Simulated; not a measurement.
# F2OCl2Pb4, PBE: a self-consistent calculation at fixed positions

Program: an electronic-structure code (development build), plane waves with its own PAW datasets. The cell is a crystal's, with a point defect. It was generated, and needn't be a real material.

## Input

Lengths are in Å, energies in eV and positions fractional. Keys for the starting density, mixing and convergence are left out.

```yaml
crystal:
  lattice:
    - [-5.674387, 0.000828, 0.012722]
    - [0.000825, -5.632875, 0.004692]
    - [-0.014281, 2.8113, 6.182767]
  atoms:
    - { symbol: F, position: [0.468216, 0.224979, 0.513085] }
    - { symbol: F, position: [0.466151, 0.728174, 0.51892] }
    - { symbol: O, position: [0.062491, 0.226864, 0.495722] }
    - { symbol: Cl, position: [0.745078, 0.231113, 0.002238] }
    - { symbol: Cl, position: [0.207203, 0.728165, 0.999431] }
    - { symbol: Pb, position: [0.808877, 0.901027, 0.302739] }
    - { symbol: Pb, position: [0.229902, 0.411857, 0.291779] }
    - { symbol: Pb, position: [0.778591, 0.582853, 0.700525] }
    - { symbol: Pb, position: [0.23279, 0.114786, 0.695157] }
kpoints:
  mp_grid: { grid: [3, 4, 3], shift: [0.0, 0.5, 0.5] }
magnetization:
  spin_polarized: false
scf:
  occupations: { method: fermi_dirac }
  lower_state_search: "off"
hamiltonian:
  pseudopotentials: { kind: paw }
  xc: pbe
basis:
  ecutwfc: 420
```

## Result

- Free energy: -51971.1539 eV per cell, -5774.5727 eV per atom (its zero depends on the PAW datasets)
- Energy extrapolated to zero smearing: -51971.1504 eV per cell
- Valence electrons: 90
- k-points at the start of the run: 18
- Spin: not polarised

Electrons near each atom are the smooth valence density's integral over a sphere (radii in Å: F 0.96, O 0.95, Cl 1.28, Pb 1.40). The spheres may overlap, only waves up to 11 Å⁻¹ are summed, and the values aren't ionic charges.

| Atom | Electrons |
|---|---|
| F 1 | 6.75 |
| F 2 | 6.71 |
| O 3 | 5.75 |
| Cl 4 | 6.17 |
| Cl 5 | 6.19 |
| Pb 6 | 11.89 |
| Pb 7 | 11.92 |
| Pb 8 | 11.81 |
| Pb 9 | 12.23 |

Long-wave Fourier components of the smooth valence density, as its integral over the cell times exp(-iG·r), in electrons:

| h k l | d, Å | Re | Im |
|---|---|---|---|
| 0 0 1 | 6.185 | -21.1 | 0.90 |
| 1 0 0 | 5.674 | 2.51 | -5.41 |
| 0 1 0 | 5.130 | -0.81 | -6.53 |
| 0 1 -1 | 5.123 | -2.94 | 6.15 |
| 1 0 1 | 4.191 | 5.51 | 1.35 |
| 1 0 -1 | 4.172 | 6.29 | 7.73 |
| 1 1 0 | 3.808 | -11.8 | -0.87 |
| 1 -1 1 | 3.807 | 8.49 | -5.18 |
| 1 -1 0 | 3.802 | 14.4 | 2.52 |
| 1 1 -1 | 3.799 | -13.1 | 9.95 |
| 0 1 1 | 3.330 | 0.09 | 4.16 |
| 0 1 -2 | 3.325 | 3.78 | -4.79 |
| 0 0 2 | 3.092 | -2.05 | -2.77 |
| 1 1 1 | 2.876 | 34.8 | 3.86 |

This state isn't known to be the ground state.
